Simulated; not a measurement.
# Er2Ni2Si4, a composed functional: a self-consistent calculation at fixed positions

Program: an electronic-structure code (development build), plane waves with its own PAW datasets. The cell is strained, with displaced atoms. It was generated, and needn't be a real material.

## Input

Lengths are in Å, energies in eV and positions fractional. Keys for the starting density, mixing and convergence are left out.

```yaml
crystal:
  lattice:
    - [3.841711, 0.018517, -0.048794]
    - [1.882101, -8.212716, -0.030994]
    - [0.048665, -0.003144, -3.796304]
  atoms:
    - { symbol: Er, position: [0.15444, 0.796014, 0.784369] }
    - { symbol: Er, position: [0.840291, 0.247844, 0.263774] }
    - { symbol: Ni, position: [0.336264, 0.352776, 0.735119] }
    - { symbol: Ni, position: [0.672725, 0.662122, 0.276791] }
    - { symbol: Si, position: [0.434316, 0.070448, 0.740018] }
    - { symbol: Si, position: [0.575992, 0.923882, 0.21776] }
    - { symbol: Si, position: [0.745432, 0.472332, 0.74876] }
    - { symbol: Si, position: [0.284242, 0.497054, 0.26567] }
kpoints:
  mp_grid: { grid: [5, 3, 5], shift: [0.5, 0.0, 0.0] }
magnetization:
  spin_polarized: false
scf:
  occupations: { method: fermi_dirac }
  lower_state_search: "off"
hamiltonian:
  pseudopotentials: { kind: paw }
  xc: { exchange: { rpbe: 0.76, rpw86: 0.24 }, correlation: lyp }
basis:
  ecutwfc: 420
```

## Result

- Free energy: -38472.5142 eV per cell, -4809.0643 eV per atom (its zero depends on the PAW datasets)
- Energy extrapolated to zero smearing: -38471.9918 eV per cell
- Valence electrons: 96
- k-points at the start of the run: 38
- Spin: not polarised

Electrons near each atom are the smooth valence density's integral over a sphere (radii in Å: Er 1.40, Ni 1.38, Si 1.40). The spheres may overlap, only waves up to 11 Å⁻¹ are summed, and the values aren't ionic charges.

| Atom | Electrons |
|---|---|
| Er 1 | 20.20 |
| Er 2 | 20.32 |
| Ni 3 | 18.71 |
| Ni 4 | 18.25 |
| Si 5 | 3.78 |
| Si 6 | 3.96 |
| Si 7 | 4.16 |
| Si 8 | 4.02 |

Long-wave Fourier components of the smooth valence density, as its integral over the cell times exp(-iG·r), in electrons:

| h k l | d, Å | Re | Im |
|---|---|---|---|
| 0 1 0 | 8.222 | -13.9 | -0.49 |
| 0 2 0 | 4.111 | -36.4 | 11.0 |
| 0 0 1 | 3.795 | -1.73 | -0.15 |
| 1 0 0 | 3.748 | -0.30 | 0.89 |
| 1 1 0 | 3.732 | 13.7 | -2.61 |
| 0 1 1 | 3.448 | -1.69 | 6.96 |
| 0 1 -1 | 3.444 | 8.58 | 0.76 |
| 1 -1 0 | 3.160 | 4.32 | -2.88 |
| 1 2 0 | 3.131 | 16.5 | -1.37 |
| 0 2 1 | 2.791 | -30.8 | 7.39 |
| 0 2 -1 | 2.786 | 30.8 | -2.10 |
| 0 3 0 | 2.741 | 13.1 | 0.75 |
| 1 0 1 | 2.700 | 46.2 | -4.43 |
| 1 1 1 | 2.695 | -29.2 | 4.91 |

This state isn't known to be the ground state.
